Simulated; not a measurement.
# Re2O4, PBE +U: a self-consistent calculation at fixed positions

Program: an electronic-structure code (development build), plane waves with its own PAW datasets. The cell is a known structure type with other elements put in, at an estimated volume. It was generated, and needn't be a real material.

## Input

Lengths are in Å, energies in eV and positions fractional. Keys for the starting density, mixing and convergence are left out.

```yaml
crystal:
  lattice:
    - [4.76719339, 0.0, 0.0]
    - [0.0, 4.76719339, 0.0]
    - [0.0, 0.0, 3.13372257]
  symmetry: { detect: false, time_reversal: true }
  atoms:
    - { symbol: Re, position: [0.0, 0.0, 0.0], spin: 3.0 }
    - { symbol: Re, position: [0.5, 0.5, 0.5], spin: 3.0 }
    - { symbol: O, position: [0.304, 0.304, 0.0] }
    - { symbol: O, position: [0.696, 0.696, 0.0] }
    - { symbol: O, position: [0.804, 0.196, 0.5] }
    - { symbol: O, position: [0.196, 0.804, 0.5] }
kpoints:
  mp_grid: { grid: [4, 4, 6], shift: [0.0, 0.0, 0.5] }
magnetization:
  spin_polarized: true
scf:
  occupations: { method: fermi_dirac }
hamiltonian:
  pseudopotentials: { kind: paw }
  xc: pbe
  hubbard:
    projectors: all-electron-ortho-atomic
    sites: [{ species: Re, l: d, u_eff: 1.78 }]
basis:
  ecutwfc: 420
```

## Result

- Free energy: -24000.1414 eV per cell, -4000.0236 eV per atom (its zero depends on the PAW datasets)
- Energy extrapolated to zero smearing: -24000.1282 eV per cell
- Valence electrons: 54
- k-points at the start of the run: 48
- Spin: collinear
- Total spin moment of the cell: about 0.0 μB

Electrons near each atom are the smooth valence density's integral over a sphere (radii in Å: Re 1.40, O 0.95). The spheres may overlap, only waves up to 11 Å⁻¹ are summed, and the values aren't ionic charges. The spin moments are the program's own, from other spheres that don't overlap.

| Atom | Electrons | Spin moment, μB |
|---|---|---|
| Re 1 | 13.80 | 1.38 |
| Re 2 | 13.80 | -1.38 |
| O 3 | 5.76 | -0.06 |
| O 4 | 5.76 | -0.06 |
| O 5 | 5.76 | 0.06 |
| O 6 | 5.76 | 0.06 |

Long-wave Fourier components of the smooth valence density, as its integral over the cell times exp(-iG·r), in electrons:

| h k l | d, Å | Re | Im |
|---|---|---|---|
| 1 1 0 | 3.371 | 20.0 | 0.00 |
| 1 -1 0 | 3.371 | 20.0 | 0.00 |
| 0 1 1 | 2.619 | 8.53 | 0.00 |
| 0 1 -1 | 2.619 | 8.53 | 0.00 |
| 1 0 1 | 2.619 | 8.53 | 0.00 |
| 1 0 -1 | 2.619 | 8.53 | 0.00 |
| 0 2 0 | 2.384 | 0.83 | 0.00 |
| 2 0 0 | 2.384 | 0.83 | 0.00 |
| 1 1 1 | 2.295 | -12.7 | 0.00 |
| 1 1 -1 | 2.295 | -12.7 | 0.00 |
| 1 -1 1 | 2.295 | 12.7 | 0.00 |
| 1 -1 -1 | 2.295 | 12.7 | 0.00 |
| 1 2 0 | 2.132 | 7.78 | 0.00 |
| 1 -2 0 | 2.132 | -7.78 | 0.00 |

This state isn't known to be the ground state.
